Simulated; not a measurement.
# Zn2Rh2, r2SCAN: a self-consistent calculation at fixed positions

Program: an electronic-structure code (development build), plane waves with its own PAW datasets. The cell is a known structure type with other elements put in, at an estimated volume. It was generated, and needn't be a real material.

## Input

Lengths are in Å, energies in eV and positions fractional. Keys for the starting density, mixing and convergence are left out.

```yaml
crystal:
  lattice:
    - [1.76282288, 3.05328426, 0.0]
    - [-1.76281177, 3.05328426, 0.0]
    - [0.0, 0.0, 5.64841025]
  atoms:
    - { symbol: Zn, position: [0.33333, 0.33334, 0.5] }
    - { symbol: Zn, position: [0.66667, 0.66666, 0.0] }
    - { symbol: Rh, position: [0.66667, 0.66666, 0.37901] }
    - { symbol: Rh, position: [0.33333, 0.33334, 0.87901] }
kpoints:
  mp_grid: { grid: [6, 6, 3], shift: [0.0, 0.0, 0.0] }
magnetization:
  spin_polarized: false
scf:
  occupations: { method: cold, width: 0.0537 }
  lower_state_search: "off"
hamiltonian:
  pseudopotentials: { kind: paw }
  xc: r2scan
basis:
  ecutwfc: 500
```

## Result

- Free energy: -19475.9954 eV per cell, -4868.9988 eV per atom (its zero depends on the PAW datasets)
- Energy extrapolated to zero smearing: -19475.9938 eV per cell
- Valence electrons: 58
- k-points at the start of the run: 14
- Spin: not polarised

Electrons near each atom are the smooth valence density's integral over a sphere (radii in Å: Zn 1.40, Rh 1.40). The spheres may overlap, only waves up to 11 Å⁻¹ are summed, and the values aren't ionic charges.

| Atom | Electrons |
|---|---|
| Zn 1 | 12.81 |
| Zn 2 | 12.81 |
| Rh 3 | 16.87 |
| Rh 4 | 16.87 |

Long-wave Fourier components of the smooth valence density, as the integral over the cell of the density times exp(-iG·r), in electrons:

| h k l | d, Å | Re | Im |
|---|---|---|---|
| 1 0 0 | 3.053 | -19.4 | 0.00 |
| 0 1 0 | 3.053 | -19.4 | 0.00 |
| 1 1 0 | 3.053 | -19.4 | 0.00 |
| 0 0 2 | 2.824 | 17.3 | 20.4 |
| 1 0 1 | 2.686 | 11.6 | 1.48 |
| 1 0 -1 | 2.686 | -11.6 | 1.48 |
| 0 1 1 | 2.686 | 11.6 | 1.48 |
| 0 1 -1 | 2.686 | -11.6 | 1.48 |
| 1 1 1 | 2.686 | -11.6 | -1.48 |
| 1 1 -1 | 2.686 | 11.6 | -1.48 |
| 0 1 2 | 2.073 | -6.92 | -7.15 |
| 0 1 -2 | 2.073 | -6.92 | 7.15 |
| 1 0 2 | 2.073 | -6.92 | -7.15 |
| 1 0 -2 | 2.073 | -6.92 | 7.15 |

This state isn't known to be the ground state.
